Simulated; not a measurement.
# Fe2Sn2Ru4Se4Ir2Tl2, PBE: a self-consistent calculation at fixed positions

Program: an electronic-structure code (development build), plane waves with its own PAW datasets. The cell is a stack of two films. It was generated, and needn't be a real material.

## Input

Lengths are in Å, energies in eV and positions fractional. Keys for the starting density, mixing and convergence are left out.

```yaml
crystal:
  lattice:
    - [4.179344, 0.006291, 0.026189]
    - [-2.084224, 3.595672, -0.014129]
    - [0.133838, -0.006102, 21.155419]
  atoms:
    - { symbol: Fe, position: [0.987333, 0.683816, 0.068969] }
    - { symbol: Fe, position: [0.326484, 0.370626, 0.255072] }
    - { symbol: Sn, position: [0.675939, 0.022295, 0.164467] }
    - { symbol: Sn, position: [0.994565, 0.671685, 0.347145] }
    - { symbol: Ru, position: [0.318283, 0.345389, 0.11973] }
    - { symbol: Ru, position: [0.651204, 0.014025, 0.301812] }
    - { symbol: Ru, position: [0.656463, 0.026007, 0.019873] }
    - { symbol: Ru, position: [0.976541, 0.667591, 0.209433] }
    - { symbol: Se, position: [0.154557, 0.759913, 0.514313] }
    - { symbol: Se, position: [0.845254, 0.116897, 0.812405] }
    - { symbol: Se, position: [0.153868, 0.745172, 0.630825] }
    - { symbol: Se, position: [0.827067, 0.090091, 0.926274] }
    - { symbol: Ir, position: [0.847753, 0.116026, 0.58363] }
    - { symbol: Ir, position: [0.506316, 0.425391, 0.875556] }
    - { symbol: Tl, position: [0.513099, 0.440154, 0.455787] }
    - { symbol: Tl, position: [0.152822, 0.780646, 0.746433] }
kpoints:
  mp_grid: { grid: [5, 5, 1], shift: [0.5, 0.5, 0.5] }
magnetization:
  spin_polarized: false
scf:
  occupations: { method: fermi_dirac }
  lower_state_search: "off"
hamiltonian:
  pseudopotentials: { kind: paw }
  xc: pbe
basis:
  ecutwfc: 420
```

## Result

- Free energy: -113147.9083 eV per cell, -7071.7443 eV per atom (its zero depends on the PAW datasets)
- Energy extrapolated to zero smearing: -113147.5719 eV per cell
- Valence electrons: 248
- k-points at the start of the run: 13
- Spin: not polarised

Electrons near each atom are the smooth valence density's integral over a sphere (radii in Å: Fe 1.40, Sn 1.40, Ru 1.40, Se 1.40, Ir 1.40, Tl 1.40). The spheres may overlap, only waves up to 11 Å⁻¹ are summed, and the values aren't ionic charges.

| Atom | Electrons |
|---|---|
| Fe 1 | 15.58 |
| Fe 2 | 15.77 |
| Sn 3 | 12.78 |
| Sn 4 | 12.46 |
| Ru 5 | 15.22 |
| Ru 6 | 15.26 |
| Ru 7 | 15.28 |
| Ru 8 | 15.31 |
| Se 9 | 15.18 |
| Se 10 | 15.17 |
| Se 11 | 15.24 |
| Se 12 | 15.66 |
| Ir 13 | 15.81 |
| Ir 14 | 15.82 |
| Tl 15 | 11.40 |
| Tl 16 | 11.43 |

Long-wave Fourier components of the smooth valence density, as its integral over the cell times exp(-iG·r), in electrons:

| h k l | d, Å | Re | Im |
|---|---|---|---|
| 0 0 1 | 21.154 | 17.7 | -24.5 |
| 0 0 2 | 10.577 | -7.26 | -14.1 |
| 0 0 3 | 7.051 | -19.8 | 27.3 |
| 0 0 4 | 5.288 | -5.21 | -28.6 |
| 0 0 5 | 4.231 | -8.25 | -10.5 |
| 1 0 0 | 3.619 | 23.2 | 13.1 |
| 1 -1 0 | 3.609 | -21.1 | 5.38 |
| 0 1 0 | 3.599 | 13.1 | 8.41 |
| 1 0 1 | 3.573 | -13.4 | 38.3 |
| 1 -1 1 | 3.564 | 4.19 | 9.02 |
| 1 0 -1 | 3.561 | -7.76 | 13.7 |
| 1 -1 -1 | 3.551 | 22.7 | 27.9 |
| 0 1 -1 | 3.548 | 6.11 | -40.7 |
| 0 1 1 | 3.547 | 11.0 | -6.16 |

This state isn't known to be the ground state.
